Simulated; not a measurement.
# Cd2Ni4S8, PBEsol: a self-consistent calculation at fixed positions

Program: an electronic-structure code (development build), plane waves with its own PAW datasets. The cell is disordered. It was generated, and needn't be a real material.

## Input

Lengths are in Å, energies in eV and positions fractional. Keys for the starting density, mixing and convergence are left out.

```yaml
crystal:
  lattice:
    - [6.029024, -1.079098, 0.034828]
    - [0.539027, 7.173325, 0.292634]
    - [-0.398645, -0.398017, 5.480065]
  atoms:
    - { symbol: Cd, position: [0.803316, 0.441561, 0.263803] }
    - { symbol: Cd, position: [0.633291, 0.387635, 0.750397] }
    - { symbol: Ni, position: [0.685516, 0.07306, 0.033364] }
    - { symbol: Ni, position: [0.896861, 0.09785, 0.621505] }
    - { symbol: Ni, position: [0.18438, 0.364125, 0.858168] }
    - { symbol: Ni, position: [0.222533, 0.963879, 0.896897] }
    - { symbol: S, position: [0.006259, 0.835795, 0.333464] }
    - { symbol: S, position: [0.980946, 0.65475, 0.784035] }
    - { symbol: S, position: [0.366095, 0.683643, 0.67572] }
    - { symbol: S, position: [0.074108, 0.171327, 0.223545] }
    - { symbol: S, position: [0.339344, 0.482794, 0.304251] }
    - { symbol: S, position: [0.656234, 0.717462, 0.00199] }
    - { symbol: S, position: [0.451875, 0.169767, 0.374111] }
    - { symbol: S, position: [0.401491, 0.83206, 0.284301] }
kpoints:
  mp_grid: { grid: [3, 3, 4], shift: [0.5, 0.5, 0.0] }
magnetization:
  spin_polarized: false
scf:
  occupations: { method: fermi_dirac }
  lower_state_search: "off"
hamiltonian:
  pseudopotentials: { kind: paw }
  xc: pbesol
basis:
  ecutwfc: 420
```

## Result

- Free energy: -46659.2594 eV per cell, -3332.8042 eV per atom (its zero depends on the PAW datasets)
- Energy extrapolated to zero smearing: -46659.0611 eV per cell
- Valence electrons: 160
- k-points at the start of the run: 19
- Spin: not polarised

Electrons near each atom are the smooth valence density's integral over a sphere (radii in Å: Cd 1.40, Ni 1.38, S 1.32). The spheres may overlap, only waves up to 11 Å⁻¹ are summed, and the values aren't ionic charges.

| Atom | Electrons |
|---|---|
| Cd 1 | 18.66 |
| Cd 2 | 18.75 |
| Ni 3 | 17.27 |
| Ni 4 | 17.19 |
| Ni 5 | 17.20 |
| Ni 6 | 17.21 |
| S 7 | 5.10 |
| S 8 | 5.18 |
| S 9 | 5.24 |
| S 10 | 5.26 |
| S 11 | 5.22 |
| S 12 | 5.27 |
| S 13 | 5.23 |
| S 14 | 5.25 |

Long-wave Fourier components of the smooth valence density, as its integral over the cell times exp(-iG·r), in electrons:

| h k l | d, Å | Re | Im |
|---|---|---|---|
| 0 1 0 | 7.156 | 2.31 | -31.6 |
| 1 0 0 | 6.083 | 7.11 | 14.1 |
| 0 0 1 | 5.496 | 22.3 | 18.5 |
| 1 -1 0 | 4.892 | -8.02 | -4.26 |
| 0 1 -1 | 4.452 | -0.45 | -4.89 |
| 1 1 0 | 4.414 | 24.3 | -11.2 |
| 0 1 1 | 4.272 | 19.8 | 1.30 |
| 1 0 -1 | 4.199 | -20.9 | -10.9 |
| 1 0 1 | 3.967 | 7.10 | -5.87 |
| 1 -1 -1 | 3.685 | -2.07 | -15.5 |
| 1 -1 1 | 3.624 | -11.1 | 13.4 |
| 0 2 0 | 3.578 | 28.3 | 14.3 |
| 1 1 -1 | 3.561 | -11.3 | -13.6 |
| 1 1 1 | 3.333 | -23.3 | 17.7 |

This state isn't known to be the ground state.
